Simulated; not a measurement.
# O4W2K2, PBE: a self-consistent calculation at fixed positions

Program: an electronic-structure code (development build), plane waves with its own PAW datasets. The cell is a known structure type with other elements put in, at an estimated volume. It was generated, and needn't be a real material.

## Input

Lengths are in Å, energies in eV and positions fractional. Keys for the starting density, mixing and convergence are left out.

```yaml
crystal:
  lattice:
    - [3.61918071, 3.65247763, 0.0]
    - [3.61918071, -3.65247763, 0.0]
    - [3.16029435, 0.0, -4.53017254]
  atoms:
    - { symbol: O, position: [0.538, 0.906, 0.726], spin: 0.6 }
    - { symbol: O, position: [0.094, 0.462, 0.774], spin: 0.6 }
    - { symbol: O, position: [0.462, 0.094, 0.274], spin: 0.6 }
    - { symbol: O, position: [0.906, 0.538, 0.226], spin: 0.6 }
    - { symbol: W, position: [0.1447, 0.8553, 0.75], spin: -0.25 }
    - { symbol: W, position: [0.8553, 0.1447, 0.25], spin: 0.25 }
    - { symbol: K, position: [0.6166, 0.3834, 0.75], spin: 0.6 }
    - { symbol: K, position: [0.3834, 0.6166, 0.25], spin: 0.6 }
kpoints:
  mp_grid: { grid: [4, 4, 4], shift: [0.0, 0.0, 0.0] }
magnetization:
  spin_polarized: true
  magnetic_field: 76.53
scf:
  occupations: { method: tetrahedron }
  lower_state_search: "off"
hamiltonian:
  pseudopotentials: { kind: paw }
  xc: pbe
basis:
  ecutwfc: 420
```

## Result

- Free energy: -26112.1894 eV per cell, -3264.0237 eV per atom (its zero depends on the PAW datasets)
- Valence electrons: 70
- Spin: collinear
- Total spin moment of the cell: about 0.0 μB

Electrons near each atom are the smooth valence density's integral over a sphere (radii in Å: O 0.95, W 1.40, K 1.40). The spheres may overlap, only waves up to 11 Å⁻¹ are summed, and the values aren't ionic charges. The spin moments are the program's own, from other spheres that don't overlap.

| Atom | Electrons | Spin moment, μB |
|---|---|---|
| O 1 | 5.67 | -0.02 |
| O 2 | 5.67 | -0.02 |
| O 3 | 5.67 | 0.02 |
| O 4 | 5.67 | 0.02 |
| W 5 | 12.39 | -0.59 |
| W 6 | 12.39 | 0.59 |
| K 7 | 8.05 | 0.00 |
| K 8 | 8.05 | 0.00 |

Long-wave Fourier components of the smooth valence density, as its integral over the cell times exp(-iG·r), in electrons:

| h k l | d, Å | Re | Im |
|---|---|---|---|
| 0 1 0 | 4.607 | 1.09 | 0.00 |
| 1 0 0 | 4.607 | 1.09 | 0.00 |
| 0 1 1 | 4.332 | -12.8 | 0.00 |
| 1 0 1 | 4.332 | 12.8 | 0.00 |
| 1 -1 0 | 3.652 | -16.4 | 0.00 |
| 1 1 0 | 2.968 | 8.06 | 0.00 |
| 1 -1 1 | 2.843 | 10.0 | 0.00 |
| 1 -1 -1 | 2.843 | -10.0 | 0.00 |
| 1 1 2 | 2.690 | -8.56 | 0.00 |
| 0 1 -1 | 2.688 | 4.49 | 0.00 |
| 1 0 -1 | 2.688 | -4.49 | 0.00 |
| 0 2 1 | 2.564 | -30.4 | 0.00 |
| 2 0 1 | 2.564 | 30.4 | 0.00 |
| 0 1 2 | 2.524 | 2.38 | 0.00 |

This state isn't known to be the ground state.
